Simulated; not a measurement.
# Ag2AsKO4, PBE: a self-consistent calculation at fixed positions

Program: an electronic-structure code (development build), plane waves with its own PAW datasets. The cell is strained, with displaced atoms. It was generated, and needn't be a real material.

## Input

Lengths are in Å, energies in eV and positions fractional. Keys for the starting density, mixing and convergence are left out.

```yaml
crystal:
  lattice:
    - [-2.868494, 2.913362, 3.505098]
    - [2.852833, -2.917962, 3.495877]
    - [2.821268, 2.870736, -3.508932]
  atoms:
    - { symbol: Ag, position: [0.271775, 0.741901, 0.52068] }
    - { symbol: Ag, position: [0.725603, 0.201892, 0.488143] }
    - { symbol: As, position: [0.044226, 0.021394, 0.040673] }
    - { symbol: K, position: [0.520461, 0.503445, 0.986728] }
    - { symbol: O, position: [0.029561, 0.672947, 0.987069] }
    - { symbol: O, position: [0.307586, 0.310041, 0.314478] }
    - { symbol: O, position: [0.683878, 0.995982, 0.959906] }
    - { symbol: O, position: [0.982503, 0.975628, 0.678343] }
kpoints:
  mp_grid: { grid: [4, 4, 5], shift: [0.5, 0.0, 0.5] }
magnetization:
  spin_polarized: false
scf:
  occupations: { method: fermi_dirac }
  lower_state_search: "off"
hamiltonian:
  pseudopotentials: { kind: paw }
  xc: pbe
basis:
  ecutwfc: 420
```

## Result

- Free energy: -23840.3937 eV per cell, -2980.0492 eV per atom (its zero depends on the PAW datasets)
- Energy extrapolated to zero smearing: -23840.3914 eV per cell
- Valence electrons: 86
- k-points at the start of the run: 40
- Spin: not polarised

Electrons near each atom are the smooth valence density's integral over a sphere (radii in Å: Ag 1.40, As 1.40, K 1.40, O 0.95). The spheres may overlap, only waves up to 11 Å⁻¹ are summed, and the values aren't ionic charges.

| Atom | Electrons |
|---|---|
| Ag 1 | 18.16 |
| Ag 2 | 18.01 |
| As 3 | 17.41 |
| K 4 | 7.89 |
| O 5 | 5.69 |
| O 6 | 6.12 |
| O 7 | 5.73 |
| O 8 | 5.76 |

Long-wave Fourier components of the smooth valence density, as its integral over the cell times exp(-iG·r), in electrons:

| h k l | d, Å | Re | Im |
|---|---|---|---|
| 0 1 -1 | 4.462 | 11.3 | 0.71 |
| 1 0 0 | 4.456 | 6.89 | -2.89 |
| 1 0 -1 | 4.418 | 14.5 | 0.21 |
| 0 1 0 | 4.398 | 15.1 | 0.03 |
| 1 -1 0 | 4.084 | -6.81 | 3.30 |
| 0 0 1 | 4.017 | -6.49 | 0.13 |
| 1 1 -1 | 3.501 | -15.2 | -8.64 |
| 1 -1 1 | 2.892 | 29.4 | -8.69 |
| 1 -1 -1 | 2.837 | 30.8 | -2.02 |
| 2 0 -1 | 2.661 | 33.5 | -15.2 |
| 0 2 -1 | 2.655 | 34.0 | -4.23 |
| 1 1 -2 | 2.645 | 35.9 | 15.9 |
| 1 1 0 | 2.634 | 32.2 | 11.3 |
| 2 -1 0 | 2.433 | 4.30 | -11.7 |

This state isn't known to be the ground state.
